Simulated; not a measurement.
# Ba2Al2Ge2H2Cr2O6B2, r2SCAN +U: a self-consistent calculation at fixed positions

Program: an electronic-structure code (development build), plane waves with its own PAW datasets. The cell is a stack of two films. It was generated, and needn't be a real material.

## Input

Lengths are in Å, energies in eV and positions fractional. Keys for the starting density, mixing and convergence are left out.

```yaml
crystal:
  lattice:
    - [4.466603, -0.029368, 0.020632]
    - [2.207865, 3.827052, 0.09977]
    - [0.071281, 0.356861, 15.095568]
  atoms:
    - { symbol: Ba, position: [0.125768, 0.886813, 0.091941] }
    - { symbol: Ba, position: [0.178281, 0.842565, 0.416792] }
    - { symbol: Al, position: [0.835846, 0.529749, 0.259173] }
    - { symbol: Al, position: [0.82966, 0.548532, 0.593039] }
    - { symbol: Ge, position: [0.465951, 0.214247, 0.232852] }
    - { symbol: Ge, position: [0.49872, 0.175817, 0.565912] }
    - { symbol: H, position: [0.852399, 0.502138, 0.05148] }
    - { symbol: H, position: [0.826402, 0.534299, 0.375146] }
    - { symbol: Cr, position: [0.928552, 0.860041, 0.7655] }
    - { symbol: Cr, position: [0.301117, 0.191261, 0.933238] }
    - { symbol: O, position: [0.001324, 0.164139, 0.688725] }
    - { symbol: O, position: [0.603385, 0.887319, 0.691801] }
    - { symbol: O, position: [0.298144, 0.494661, 0.6992] }
    - { symbol: O, position: [0.954085, 0.521127, 0.851934] }
    - { symbol: O, position: [0.353461, 0.830233, 0.8543] }
    - { symbol: O, position: [0.654142, 0.214437, 0.85759] }
    - { symbol: B, position: [0.304291, 0.188155, 0.69223] }
    - { symbol: B, position: [0.638683, 0.504657, 0.851236] }
kpoints:
  mp_grid: { grid: [5, 5, 2], shift: [0.5, 0.0, 0.5] }
magnetization:
  spin_polarized: false
scf:
  occupations: { method: methfessel_paxton, width: 0.0202 }
  lower_state_search: "off"
hamiltonian:
  pseudopotentials: { kind: paw }
  xc: r2scan
  hubbard:
    projectors: all-electron-ortho-atomic
    sites: [{ species: Cr, l: d, u_eff: 4.92 }]
basis:
  ecutwfc: 500
```

## Result

- Free energy: -32132.6231 eV per cell, -1785.1457 eV per atom (its zero depends on the PAW datasets)
- Energy extrapolated to zero smearing: -32132.6231 eV per cell
- Valence electrons: 126
- k-points at the start of the run: 25
- Spin: not polarised

Electrons near each atom are the smooth valence density's integral over a sphere (radii in Å: Ba 1.40, Al 1.40, Ge 1.40, H 0.66, Cr 1.40, O 0.95, B 1.15). The spheres may overlap, only waves up to 11 Å⁻¹ are summed, and the values aren't ionic charges.

| Atom | Electrons |
|---|---|
| Ba 1 | 7.43 |
| Ba 2 | 7.38 |
| Al 3 | 2.11 |
| Al 4 | 2.32 |
| Ge 5 | 13.05 |
| Ge 6 | 13.22 |
| H 7 | 0.63 |
| H 8 | 0.69 |
| Cr 9 | 14.51 |
| Cr 10 | 13.48 |
| O 11 | 5.97 |
| O 12 | 6.07 |
| O 13 | 5.94 |
| O 14 | 5.96 |
| O 15 | 5.93 |
| O 16 | 6.09 |
| B 17 | 5.71 |
| B 18 | 5.72 |

Eigenvalues of the Hubbard occupation matrices (for one spin):

- Cr 9 3d: 0.07 0.17 0.21 0.81 0.96
- Cr 10 3d: 0.07 0.12 0.15 0.97 0.98

Long-wave Fourier components of the smooth valence density, as its integral over the cell times exp(-iG·r), in electrons:

| h k l | d, Å | Re | Im |
|---|---|---|---|
| 0 0 1 | 15.083 | 5.56 | 34.7 |
| 0 0 2 | 7.541 | -21.4 | 3.99 |
| 0 0 3 | 5.027 | -8.05 | 10.1 |
| 1 0 0 | 3.883 | -11.1 | -13.3 |
| 0 1 0 | 3.838 | 19.5 | -16.8 |
| 1 1 0 | 3.838 | -11.7 | 22.8 |
| 1 0 -1 | 3.775 | 10.9 | -14.2 |
| 0 0 4 | 3.771 | -0.57 | 6.94 |
| 0 1 1 | 3.762 | -6.15 | 4.45 |
| 1 1 1 | 3.748 | -6.38 | -12.7 |
| 1 0 1 | 3.747 | 1.75 | 2.44 |
| 1 1 -1 | 3.691 | 0.36 | -3.46 |
| 0 1 -1 | 3.679 | 3.19 | -5.57 |
| 0 1 2 | 3.488 | -6.93 | -10.7 |

This state isn't known to be the ground state.
